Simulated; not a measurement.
# CuHg2Ti, PBE with spin-orbit coupling: a self-consistent calculation at fixed positions

Program: an electronic-structure code (development build), plane waves with its own PAW datasets. The cell is strained, with displaced atoms. It was generated, and needn't be a real material.

## Input

Lengths are in Å, energies in eV and positions fractional. Keys for the starting density, mixing and convergence are left out.

```yaml
crystal:
  lattice:
    - [-0.025686, 3.108773, 3.063996]
    - [3.048624, 0.026468, 3.011842]
    - [3.054825, 3.06282, 0.020267]
  atoms:
    - { symbol: Cu, position: [0.533075, 0.525001, 0.472609], spin: 1, spin_axis: [0.70617, 0.70802, 0.00469] }
    - { symbol: Hg, position: [0.774312, 0.654542, 0.84726] }
    - { symbol: Hg, position: [0.966997, 0.088624, 0.987762] }
    - { symbol: Ti, position: [0.270731, 0.253121, 0.232083], spin: 1, spin_axis: [0.70617, 0.70802, 0.00469] }
kpoints:
  mp_grid: { grid: [5, 5, 5], shift: [0.0, 0.5, 0.0] }
magnetization:
  noncollinear: true
  spin_orbit: true
scf:
  occupations: { method: fermi_dirac }
hamiltonian:
  pseudopotentials: { kind: paw_fr }
  xc: pbe
basis:
  ecutwfc: 420
```

## Result

- Free energy: -36824.9114 eV per cell, -9206.2278 eV per atom (its zero depends on the PAW datasets)
- Energy extrapolated to zero smearing: -36824.8802 eV per cell
- Valence electrons: 71
- k-points at the start of the run: 125
- Spin: spinor wavefunctions, with every site's spin moment under 0.01 μB

Electrons near each atom are the smooth valence density's integral over a sphere (radii in Å: Cu 1.40, Hg 1.40, Ti 1.40). The spheres may overlap, only waves up to 11 Å⁻¹ are summed, and the values aren't ionic charges.

| Atom | Electrons |
|---|---|
| Cu 1 | 19.14 |
| Hg 2 | 19.99 |
| Hg 3 | 19.96 |
| Ti 4 | 11.29 |

Long-wave Fourier components of the smooth valence density, as its integral over the cell times exp(-iG·r), in electrons:

| h k l | d, Å | Re | Im |
|---|---|---|---|
| 1 0 0 | 3.575 | -0.38 | 11.9 |
| 1 1 1 | 3.535 | -3.75 | -6.44 |
| 0 0 1 | 3.504 | 7.61 | 1.71 |
| 0 1 0 | 3.494 | -11.5 | -1.60 |
| 1 0 1 | 3.072 | 10.3 | 12.0 |
| 0 1 1 | 3.064 | 5.87 | -6.22 |
| 1 1 0 | 3.027 | 6.87 | -13.9 |
| 2 1 1 | 2.182 | 33.5 | -8.92 |
| 1 -1 0 | 2.176 | 30.0 | -1.13 |
| 1 0 -1 | 2.165 | 32.7 | -0.78 |
| 1 1 2 | 2.163 | 32.0 | -7.59 |
| 1 2 1 | 2.143 | 30.0 | -7.09 |
| 0 1 -1 | 2.131 | 26.2 | -1.66 |
| 2 0 1 | 1.867 | -9.17 | 6.04 |

This state isn't known to be the ground state.
